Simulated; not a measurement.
# Nb8N8, PBE: a self-consistent calculation at fixed positions

Program: an electronic-structure code (development build), plane waves with its own PAW datasets. The cell is a slab in vacuum. It was generated, and needn't be a real material.

## Input

Lengths are in Å, energies in eV and positions fractional. Keys for the starting density, mixing and convergence are left out.

```yaml
crystal:
  lattice:
    - [3.251631, 0.0, 0.0]
    - [1.58519, 2.749022, 0.0]
    - [0.0, 0.0, 28.602865]
  atoms:
    - { symbol: Nb, position: [0.307944, 0.248733, 0.062359] }
    - { symbol: Nb, position: [0.58192, 0.648352, 0.151635] }
    - { symbol: Nb, position: [0.941386, 0.927116, 0.238172] }
    - { symbol: Nb, position: [0.285666, 0.286565, 0.326175] }
    - { symbol: Nb, position: [0.567536, 0.667923, 0.412843] }
    - { symbol: Nb, position: [0.992552, 0.909254, 0.503925] }
    - { symbol: Nb, position: [0.291573, 0.263984, 0.597077] }
    - { symbol: Nb, position: [0.650672, 0.669437, 0.669739] }
    - { symbol: "N", position: [0.519491, 0.606793, 0.016377] }
    - { symbol: "N", position: [0.912405, 0.940971, 0.107224] }
    - { symbol: "N", position: [0.248235, 0.276657, 0.194869] }
    - { symbol: "N", position: [0.645701, 0.484569, 0.28814] }
    - { symbol: "N", position: [0.919777, 0.981241, 0.367759] }
    - { symbol: "N", position: [0.323303, 0.151379, 0.460397] }
    - { symbol: "N", position: [0.681903, 0.677655, 0.544989] }
    - { symbol: "N", position: [0.910156, 0.960048, 0.627605] }
kpoints:
  mp_grid: { grid: [6, 7, 1], shift: [0.0, 0.0, 0.0] }
magnetization:
  spin_polarized: false
scf:
  occupations: { method: fermi_dirac }
  lower_state_search: "off"
hamiltonian:
  pseudopotentials: { kind: paw }
  xc: pbe
basis:
  ecutwfc: 420
```

## Result

- Free energy: -39498.5850 eV per cell, -2468.6616 eV per atom (its zero depends on the PAW datasets)
- Energy extrapolated to zero smearing: -39498.4529 eV per cell
- Valence electrons: 144
- k-points at the start of the run: 22
- Spin: not polarised

Electrons near each atom are the smooth valence density's integral over a sphere (radii in Å: Nb 1.40, N 1.02). The spheres may overlap, only waves up to 11 Å⁻¹ are summed, and the values aren't ionic charges.

| Atom | Electrons |
|---|---|
| Nb 1 | 11.45 |
| Nb 2 | 11.63 |
| Nb 3 | 11.59 |
| Nb 4 | 11.92 |
| Nb 5 | 11.75 |
| Nb 6 | 11.82 |
| Nb 7 | 12.05 |
| Nb 8 | 11.62 |
| N 9 | 4.61 |
| N 10 | 4.99 |
| N 11 | 5.02 |
| N 12 | 5.11 |
| N 13 | 5.02 |
| N 14 | 5.10 |
| N 15 | 5.04 |
| N 16 | 5.28 |

Long-wave Fourier components of the smooth valence density, as its integral over the cell times exp(-iG·r), in electrons:

| h k l | d, Å | Re | Im |
|---|---|---|---|
| 0 0 1 | 28.603 | -33.3 | -40.5 |
| 0 0 2 | 14.301 | 6.69 | -31.1 |
| 0 0 3 | 9.534 | 8.58 | -0.24 |
| 0 0 4 | 7.151 | -11.8 | -4.47 |
| 0 0 5 | 5.721 | -0.18 | -13.4 |
| 0 0 6 | 4.767 | 7.05 | -0.71 |
| 0 0 7 | 4.086 | -7.84 | -3.34 |
| 0 0 8 | 3.575 | -0.59 | -6.45 |
| 0 0 9 | 3.178 | -2.32 | -0.88 |
| 0 0 10 | 2.860 | 1.14 | -4.76 |
| 1 0 0 | 2.817 | -7.61 | -0.10 |
| 1 0 1 | 2.803 | -7.55 | -2.64 |
| 1 0 -1 | 2.803 | -0.57 | -2.93 |
| 1 1 0 | 2.781 | -6.58 | -3.00 |

This state isn't known to be the ground state.
